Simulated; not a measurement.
# AsF, r2SCAN: a self-consistent calculation at fixed positions

Program: an electronic-structure code (development build), plane waves with its own PAW datasets. The system is an isolated atom, molecule or cluster in a periodic box.

## Input

Lengths are in Å, energies in eV and positions fractional. Keys for the starting density, mixing and convergence are left out.

```yaml
crystal:
  lattice:
    - [13.114081, 0.0, 0.0]
    - [0.0, 9.153256, 0.0]
    - [0.0, 0.0, 11.566691]
  atoms:
    - { symbol: As, position: [0.881218, 0.824662, 0.450289] }
    - { symbol: F, position: [0.011803, 0.815742, 0.415489] }
kpoints:
  mp_grid: { grid: [1, 1, 1], shift: [0.0, 0.0, 0.0] }
magnetization:
  spin_polarized: false
scf:
  occupations: { method: fermi_dirac }
  lower_state_search: "off"
hamiltonian:
  pseudopotentials: { kind: paw }
  xc: r2scan
basis:
  ecutwfc: 500
```

## Result

- Free energy: -5671.0599 eV per cell, -2835.5300 eV per atom (its zero depends on the PAW datasets)
- Energy extrapolated to zero smearing: -5670.9213 eV per cell
- Valence electrons: 22
- k-points at the start of the run: 1
- Spin: not polarised

Electrons near each atom are the smooth valence density's integral over a sphere (radii in Å: As 1.40, F 0.96). The spheres may overlap, only waves up to 11 Å⁻¹ are summed, and the values aren't ionic charges.

| Atom | Electrons |
|---|---|
| As 1 | 14.04 |
| F 2 | 6.71 |

Long-wave Fourier components of the smooth valence density, as its integral over the cell times exp(-iG·r), in electrons:

| h k l | d, Å | Re | Im |
|---|---|---|---|
| 1 0 0 | 13.114 | 17.6 | 9.29 |
| 0 0 1 | 11.567 | -19.7 | -7.96 |
| 0 1 0 | 9.153 | 9.13 | 18.9 |
| 1 0 1 | 8.675 | -13.1 | -15.2 |
| 1 0 -1 | 8.675 | -18.4 | -1.95 |
| 1 1 0 | 7.506 | -0.54 | 19.2 |
| 1 -1 0 | 7.506 | 15.1 | -11.2 |
| 0 1 1 | 7.178 | -1.32 | -20.2 |
| 0 1 -1 | 7.178 | -15.1 | -13.6 |
| 2 0 0 | 6.557 | 7.66 | 12.4 |
| 1 1 1 | 6.296 | 7.66 | -17.7 |
| 1 1 -1 | 6.296 | -6.18 | -16.8 |
| 1 -1 1 | 6.296 | -18.4 | 4.90 |
| 1 -1 -1 | 6.296 | -9.15 | 14.8 |

This state isn't known to be the ground state.
